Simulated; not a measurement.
# Fe2TiSnRh6B2Tm2, PBE: a self-consistent calculation at fixed positions

Program: an electronic-structure code (development build), plane waves with its own PAW datasets. The cell is a stack of two films. It was generated, and needn't be a real material.

## Input

Lengths are in Å, energies in eV and positions fractional. Keys for the starting density, mixing and convergence are left out.

```yaml
crystal:
  lattice:
    - [4.142205, 0.030134, 0.018092]
    - [-0.030134, -4.230075, 0.022872]
    - [0.048845, -0.061749, 11.590744]
  atoms:
    - { symbol: Fe, position: [0.99456, 0.359737, 0.071301] }
    - { symbol: Fe, position: [0.50858, 0.851741, 0.066948] }
    - { symbol: Ti, position: [0.007509, 0.861144, 0.207717] }
    - { symbol: Sn, position: [0.515239, 0.370952, 0.210058] }
    - { symbol: Rh, position: [0.589017, 0.844317, 0.37041] }
    - { symbol: Rh, position: [0.595402, 0.8341, 0.718896] }
    - { symbol: Rh, position: [0.082874, 0.827624, 0.543595] }
    - { symbol: Rh, position: [0.091314, 0.846847, 0.897545] }
    - { symbol: Rh, position: [0.071706, 0.358581, 0.366261] }
    - { symbol: Rh, position: [0.088596, 0.340083, 0.721645] }
    - { symbol: B, position: [0.084994, 0.844445, 0.371749] }
    - { symbol: B, position: [0.098121, 0.836872, 0.719295] }
    - { symbol: Tm, position: [0.581889, 0.342118, 0.543059] }
    - { symbol: Tm, position: [0.582027, 0.328982, 0.898692] }
kpoints:
  mp_grid: { grid: [4, 4, 2], shift: [0.0, 0.0, 0.0] }
magnetization:
  spin_polarized: false
scf:
  occupations: { method: fermi_dirac }
  lower_state_search: "off"
hamiltonian:
  pseudopotentials: { kind: paw }
  xc: pbe
basis:
  ecutwfc: 420
```

## Result

- Free energy: -82040.5878 eV per cell, -5860.0420 eV per atom (its zero depends on the PAW datasets)
- Energy extrapolated to zero smearing: -82039.9534 eV per cell
- Valence electrons: 212
- k-points at the start of the run: 20
- Spin: not polarised

Electrons near each atom are the smooth valence density's integral over a sphere (radii in Å: Fe 1.40, Ti 1.40, Sn 1.40, Rh 1.40, B 1.15, Tm 1.40). The spheres may overlap, only waves up to 11 Å⁻¹ are summed, and the values aren't ionic charges.

| Atom | Electrons |
|---|---|
| Fe 1 | 15.68 |
| Fe 2 | 15.64 |
| Ti 3 | 11.38 |
| Sn 4 | 12.59 |
| Rh 5 | 16.61 |
| Rh 6 | 16.48 |
| Rh 7 | 16.59 |
| Rh 8 | 16.29 |
| Rh 9 | 16.58 |
| Rh 10 | 16.42 |
| B 11 | 3.69 |
| B 12 | 3.50 |
| Tm 13 | 21.03 |
| Tm 14 | 21.04 |

Long-wave Fourier components of the smooth valence density, as its integral over the cell times exp(-iG·r), in electrons:

| h k l | d, Å | Re | Im |
|---|---|---|---|
| 0 0 1 | 11.590 | -2.43 | 5.14 |
| 0 0 2 | 5.795 | 7.26 | 2.78 |
| 0 1 0 | 4.230 | -6.11 | -4.81 |
| 1 0 0 | 4.142 | -6.25 | 5.67 |
| 0 1 1 | 3.987 | 4.77 | -2.08 |
| 0 1 -1 | 3.959 | -1.55 | -3.07 |
| 1 0 1 | 3.911 | -1.42 | -3.24 |
| 1 0 -1 | 3.889 | -1.41 | 3.40 |
| 0 0 3 | 3.863 | -1.46 | -0.62 |
| 0 1 2 | 3.434 | -0.77 | -3.34 |
| 0 1 -2 | 3.399 | -4.46 | -6.19 |
| 1 0 2 | 3.384 | -7.01 | 3.06 |
| 1 0 -2 | 3.356 | -7.35 | 4.58 |
| 1 -1 0 | 2.981 | -5.87 | -7.14 |

This state isn't known to be the ground state.
